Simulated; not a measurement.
# MnCl2, HSE06: a self-consistent calculation at fixed positions

Program: an electronic-structure code (development build), plane waves with its own PAW datasets. The cell is a known structure type with other elements put in, at an estimated volume. It was generated, and needn't be a real material.

## Input

Lengths are in Å, energies in eV and positions fractional. Keys for the starting density, mixing and convergence are left out.

```yaml
crystal:
  lattice:
    - [3.52859618, 0.0, 0.0]
    - [-1.76429809, 3.05585787, 0.0]
    - [0.0, -2.03723525, 5.8759289]
  atoms:
    - { symbol: Mn, position: [0.0, 0.0, 0.0], spin: 4.5 }
    - { symbol: Cl, position: [0.2551, 0.5102, 0.7653] }
    - { symbol: Cl, position: [0.7449, 0.4898, 0.2347] }
kpoints:
  mp_grid: { grid: [2, 2, 1], shift: [0, 0, 0] }
magnetization:
  spin_polarized: true
scf:
  occupations: { method: gaussian, width: 0.014 }
hamiltonian:
  pseudopotentials: { kind: paw }
  xc: hse06
basis:
  ecutwfc: 420
```

## Result

The hybrid ran on the mesh above. Its free energy and density were then corrected to a 6×6×3 mesh, by adding the change that a PBE run showed between the two meshes.

- Free energy: -6062.8894 eV per cell, -2020.9631 eV per atom (its zero depends on the PAW datasets)
- Valence electrons: 29
- k-points at the start of the run: 3
- Spin: collinear
- Total spin moment of the cell: about 5.0 μB

Electrons near each atom are the smooth valence density's integral over a sphere (radii in Å: Mn 1.40, Cl 1.28). The spheres may overlap, only waves up to 11 Å⁻¹ are summed, and the values aren't ionic charges. The spin moments are the program's own, from other spheres that don't overlap.

| Atom | Electrons | Spin moment, μB |
|---|---|---|
| Mn 1 | 14.08 | 4.42 |
| Cl 2 | 6.33 | 0.11 |
| Cl 3 | 6.33 | 0.11 |

Long-wave Fourier components of the smooth valence density, as its integral over the cell times exp(-iG·r), in electrons:

| h k l | d, Å | Re | Im |
|---|---|---|---|
| 0 0 1 | 5.876 | 14.3 | 0.00 |
| 1 0 0 | 3.011 | 10.1 | 0.00 |
| 1 -1 0 | 3.011 | 10.1 | 0.00 |
| 0 1 -1 | 3.011 | 10.1 | 0.00 |
| 0 0 2 | 2.938 | 3.56 | 0.00 |
| 1 0 -1 | 2.887 | 3.43 | 0.00 |
| 1 -1 1 | 2.887 | 3.43 | 0.00 |
| 0 1 0 | 2.887 | 3.43 | 0.00 |
| 0 1 -2 | 2.511 | 14.4 | 0.00 |
| 1 0 1 | 2.511 | 14.4 | 0.00 |
| 1 -1 -1 | 2.511 | 14.4 | 0.00 |
| 0 1 1 | 2.309 | 7.85 | 0.00 |
| 1 0 -2 | 2.309 | 7.85 | 0.00 |
| 1 -1 2 | 2.309 | 7.85 | 0.00 |

This state isn't known to be the ground state.
